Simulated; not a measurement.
# PSc, r2SCAN: a self-consistent calculation at fixed positions

Program: an electronic-structure code (development build), plane waves with its own PAW datasets. The cell is a known structure type with other elements put in, then strained and with its atoms displaced. It was generated, and needn't be a real material.

## Input

Lengths are in Å, energies in eV and positions fractional. Keys for the starting density, mixing and convergence are left out.

```yaml
crystal:
  lattice:
    - [0.001093, 2.689172, 2.68784]
    - [2.681569, 0.008453, 2.68048]
    - [2.6896, 2.689843, 0.000422]
  atoms:
    - { symbol: P, position: [0.89995, 0.989855, 0.078683] }
    - { symbol: Sc, position: [0.448626, 0.505843, 0.455365] }
kpoints:
  mp_grid: { grid: [6, 6, 6], shift: [0.0, 0.0, 0.0] }
magnetization:
  spin_polarized: false
scf:
  occupations: { method: fermi_dirac }
  lower_state_search: "off"
hamiltonian:
  pseudopotentials: { kind: paw }
  xc: r2scan
basis:
  ecutwfc: 500
```

## Result

- Free energy: -2902.7435 eV per cell, -1451.3717 eV per atom (its zero depends on the PAW datasets)
- Energy extrapolated to zero smearing: -2902.7430 eV per cell
- Valence electrons: 16
- k-points at the start of the run: 112
- Spin: not polarised

Electrons near each atom are the smooth valence density's integral over a sphere (radii in Å: P 1.39, Sc 1.40). The spheres may overlap, only waves up to 11 Å⁻¹ are summed, and the values aren't ionic charges.

| Atom | Electrons |
|---|---|
| P 1 | 4.76 |
| Sc 2 | 9.61 |

Long-wave Fourier components of the smooth valence density, as the integral over the cell of the density times exp(-iG·r), in electrons:

| h k l | d, Å | Re | Im |
|---|---|---|---|
| 1 1 1 | 3.104 | -3.47 | -3.11 |
| 0 0 1 | 3.103 | -4.45 | -2.82 |
| 1 0 0 | 3.102 | -4.51 | -0.84 |
| 0 1 0 | 3.091 | -4.44 | 0.37 |
| 1 0 1 | 2.685 | 6.07 | 3.39 |
| 0 1 1 | 2.685 | 6.75 | 0.76 |
| 1 1 0 | 2.684 | 6.52 | 2.51 |
| 1 1 2 | 1.902 | 2.65 | 2.77 |
| 2 1 1 | 1.901 | 2.47 | 3.03 |
| 1 0 -1 | 1.901 | 3.82 | 0.31 |
| 1 2 1 | 1.896 | 3.36 | 1.92 |
| 0 1 -1 | 1.895 | 3.70 | -1.08 |
| 1 -1 0 | 1.895 | 3.60 | 1.39 |
| 2 1 2 | 1.622 | -1.28 | -2.72 |

This state isn't known to be the ground state.
